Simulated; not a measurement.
# Se2K3, a composed functional: a self-consistent calculation at fixed positions

Program: an electronic-structure code (development build), plane waves with its own PAW datasets. The cell is a crystal's, with a point defect. It was generated, and needn't be a real material.

## Input

Lengths are in Å, energies in eV and positions fractional. Keys for the starting density, mixing and convergence are left out.

```yaml
crystal:
  lattice:
    - [-3.674954, 7.575555, 3.766836]
    - [3.750369, 0.028946, 3.784359]
    - [3.75224, 3.812882, 0.027076]
  atoms:
    - { symbol: Se, position: [0.994408, 0.989529, 0.008461] }
    - { symbol: Se, position: [0.500798, 0.50099, 0.010012] }
    - { symbol: K, position: [0.120219, 0.36905, 0.255767] }
    - { symbol: K, position: [0.618717, 0.886371, 0.236872] }
    - { symbol: K, position: [0.87984, 0.618082, 0.74985] }
kpoints:
  mp_grid: { grid: [2, 4, 4], shift: [0.5, 0.5, 0.0] }
magnetization:
  spin_polarized: false
scf:
  occupations: { method: fermi_dirac, width: 0.0147 }
  lower_state_search: "off"
hamiltonian:
  pseudopotentials: { kind: paw }
  xc: { exchange: { pbe: 0.64, rpbe: 0.36 }, correlation: lda }
basis:
  ecutwfc: 420
```

## Result

- Free energy: -15703.3721 eV per cell, -3140.6744 eV per atom (its zero depends on the PAW datasets)
- Energy extrapolated to zero smearing: -15703.3594 eV per cell
- Valence electrons: 59
- k-points at the start of the run: 16
- Spin: not polarised

Electrons near each atom are the smooth valence density's integral over a sphere (radii in Å: Se 1.40, K 1.40). The spheres may overlap, only waves up to 11 Å⁻¹ are summed, and the values aren't ionic charges.

| Atom | Electrons |
|---|---|
| Se 1 | 15.01 |
| Se 2 | 14.88 |
| K 3 | 7.84 |
| K 4 | 7.85 |
| K 5 | 7.87 |

Long-wave Fourier components of the smooth valence density, as its integral over the cell times exp(-iG·r), in electrons:

| h k l | d, Å | Re | Im |
|---|---|---|---|
| 1 0 0 | 8.647 | 5.87 | 6.09 |
| 1 0 1 | 4.568 | -5.10 | 6.09 |
| 0 1 0 | 4.543 | -4.35 | 4.94 |
| 0 1 1 | 4.538 | -4.33 | -3.74 |
| 1 1 1 | 4.382 | 26.3 | 6.14 |
| 0 0 1 | 4.340 | 27.0 | -8.00 |
| 1 -1 0 | 4.338 | 25.5 | 6.05 |
| 2 0 0 | 4.324 | 27.9 | -5.62 |
| 2 0 1 | 3.793 | 6.95 | -1.45 |
| 1 1 0 | 3.766 | 6.84 | 0.82 |
| 1 -1 -1 | 3.732 | 6.87 | 1.17 |
| 2 1 1 | 3.485 | 4.18 | -2.17 |
| 2 -1 0 | 3.438 | 4.20 | -4.66 |
| 1 0 -1 | 3.430 | 3.48 | -3.22 |

This state isn't known to be the ground state.
